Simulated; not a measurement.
# Pt2Sm, PBE: a self-consistent calculation at fixed positions

Program: an electronic-structure code (development build), plane waves with its own PAW datasets. The cell is a known structure type with other elements put in, at an estimated volume. It was generated, and needn't be a real material.

## Input

Lengths are in Å, energies in eV and positions fractional. Keys for the starting density, mixing and convergence are left out.

```yaml
crystal:
  lattice:
    - [0.0, 2.979119, 2.979119]
    - [2.979119, 0.0, 2.979119]
    - [2.979119, 2.979119, 0.0]
  atoms:
    - { symbol: Pt, position: [0.25, 0.25, 0.25] }
    - { symbol: Pt, position: [0.75, 0.75, 0.75] }
    - { symbol: Sm, position: [0.0, 0.0, 0.0] }
kpoints:
  mp_grid: { grid: [5, 5, 5], shift: [0.0, 0.0, 0.0] }
magnetization:
  spin_polarized: false
scf:
  occupations: { method: gaussian, width: 0.0568 }
  lower_state_search: "off"
hamiltonian:
  pseudopotentials: { kind: paw }
  xc: pbe
basis:
  ecutwfc: 420
```

## Result

- Free energy: -33285.5411 eV per cell, -11095.1804 eV per atom (its zero depends on the PAW datasets)
- Energy extrapolated to zero smearing: -33285.5170 eV per cell
- Valence electrons: 52
- k-points at the start of the run: 10
- Spin: not polarised

Electrons near each atom are the smooth valence density's integral over a sphere (radii in Å: Pt 1.40, Sm 1.40). The spheres may overlap, only waves up to 11 Å⁻¹ are summed, and the values aren't ionic charges.

| Atom | Electrons |
|---|---|
| Pt 1 | 17.29 |
| Pt 2 | 17.29 |
| Sm 3 | 14.66 |

Long-wave Fourier components of the smooth valence density, as its integral over the cell times exp(-iG·r), in electrons:

| h k l | d, Å | Re | Im |
|---|---|---|---|
| 1 1 1 | 3.440 | 9.83 | 0.00 |
| 0 0 1 | 3.440 | 9.83 | 0.00 |
| 0 1 0 | 3.440 | 9.83 | 0.00 |
| 1 0 0 | 3.440 | 9.83 | 0.00 |
| 0 1 1 | 2.979 | -12.9 | 0.00 |
| 1 0 1 | 2.979 | -12.9 | 0.00 |
| 1 1 0 | 2.979 | -12.9 | 0.00 |
| 1 1 2 | 2.107 | 19.4 | 0.00 |
| 1 2 1 | 2.107 | 19.4 | 0.00 |
| 1 -1 0 | 2.107 | 19.4 | 0.00 |
| 2 1 1 | 2.107 | 19.4 | 0.00 |
| 0 1 -1 | 2.107 | 19.4 | 0.00 |
| 1 0 -1 | 2.107 | 19.4 | 0.00 |
| 0 1 2 | 1.796 | 3.94 | 0.00 |

This state isn't known to be the ground state.
